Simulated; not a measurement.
# Pb4O2F2Cl2, Hartree-Fock: a self-consistent calculation at fixed positions

Program: an electronic-structure code (development build), plane waves with its own PAW datasets. The cell is strained, with displaced atoms. It was generated, and needn't be a real material.

## Input

Lengths are in Å, energies in eV and positions fractional. Keys for the starting density, mixing and convergence are left out.

```yaml
crystal:
  lattice:
    - [-5.715746, 0.005459, 0.048293]
    - [0.005464, -5.92408, -0.174885]
    - [-0.055653, 3.153525, 6.421532]
  atoms:
    - { symbol: Pb, position: [0.78588, 0.892512, 0.294101] }
    - { symbol: Pb, position: [0.239159, 0.397185, 0.285222] }
    - { symbol: Pb, position: [0.767186, 0.594764, 0.692175] }
    - { symbol: Pb, position: [0.230748, 0.109461, 0.712931] }
    - { symbol: O, position: [0.991651, 0.242916, 0.500212] }
    - { symbol: O, position: [0.99575, 0.76199, 0.502548] }
    - { symbol: F, position: [0.49622, 0.256487, 0.501252] }
    - { symbol: F, position: [0.499453, 0.76168, 0.504598] }
    - { symbol: Cl, position: [0.774839, 0.270496, 0.006274] }
    - { symbol: Cl, position: [0.22377, 0.760151, 0.005448] }
kpoints:
  mp_grid: { grid: [2, 2, 2], shift: [0, 0, 0] }
magnetization:
  spin_polarized: false
scf:
  occupations: { method: fermi_dirac }
hamiltonian:
  pseudopotentials: { kind: paw }
  xc: hf
basis:
  ecutwfc: 420
```

## Result

The hybrid ran on the mesh above. Its free energy and density were then corrected to a 3×4×3 mesh, by adding the change that a PBE run showed between the two meshes.

- Free energy: -51939.6612 eV per cell, -5193.9661 eV per atom (its zero depends on the PAW datasets)
- Valence electrons: 96
- k-points at the start of the run: 8
- Spin: not polarised

Electrons near each atom are the smooth valence density's integral over a sphere (radii in Å: Pb 1.40, O 0.95, F 0.96, Cl 1.28). The spheres may overlap, only waves up to 11 Å⁻¹ are summed, and the values aren't ionic charges.

| Atom | Electrons |
|---|---|
| Pb 1 | 11.77 |
| Pb 2 | 11.64 |
| Pb 3 | 11.74 |
| Pb 4 | 11.69 |
| O 5 | 5.77 |
| O 6 | 5.76 |
| F 7 | 6.84 |
| F 8 | 6.84 |
| Cl 9 | 6.26 |
| Cl 10 | 6.26 |

Long-wave Fourier components of the smooth valence density, as its integral over the cell times exp(-iG·r), in electrons:

| h k l | d, Å | Re | Im |
|---|---|---|---|
| 0 0 1 | 6.325 | -25.2 | -0.43 |
| 1 0 0 | 5.715 | 5.81 | 0.14 |
| 0 1 -1 | 5.486 | -1.39 | -0.97 |
| 0 1 0 | 5.240 | -0.23 | -0.47 |
| 1 0 1 | 4.276 | 2.06 | -2.71 |
| 1 0 -1 | 4.206 | 1.93 | -1.08 |
| 1 -1 1 | 3.974 | 11.0 | -0.84 |
| 1 1 -1 | 3.941 | -14.5 | 0.58 |
| 1 1 0 | 3.874 | -11.3 | -0.37 |
| 1 -1 0 | 3.851 | 14.3 | -1.93 |
| 0 1 -2 | 3.535 | -0.14 | -1.01 |
| 0 1 1 | 3.341 | 0.27 | -0.67 |
| 0 0 2 | 3.163 | 1.91 | -2.40 |
| 1 -1 2 | 3.026 | -34.7 | -0.18 |

This state isn't known to be the ground state.
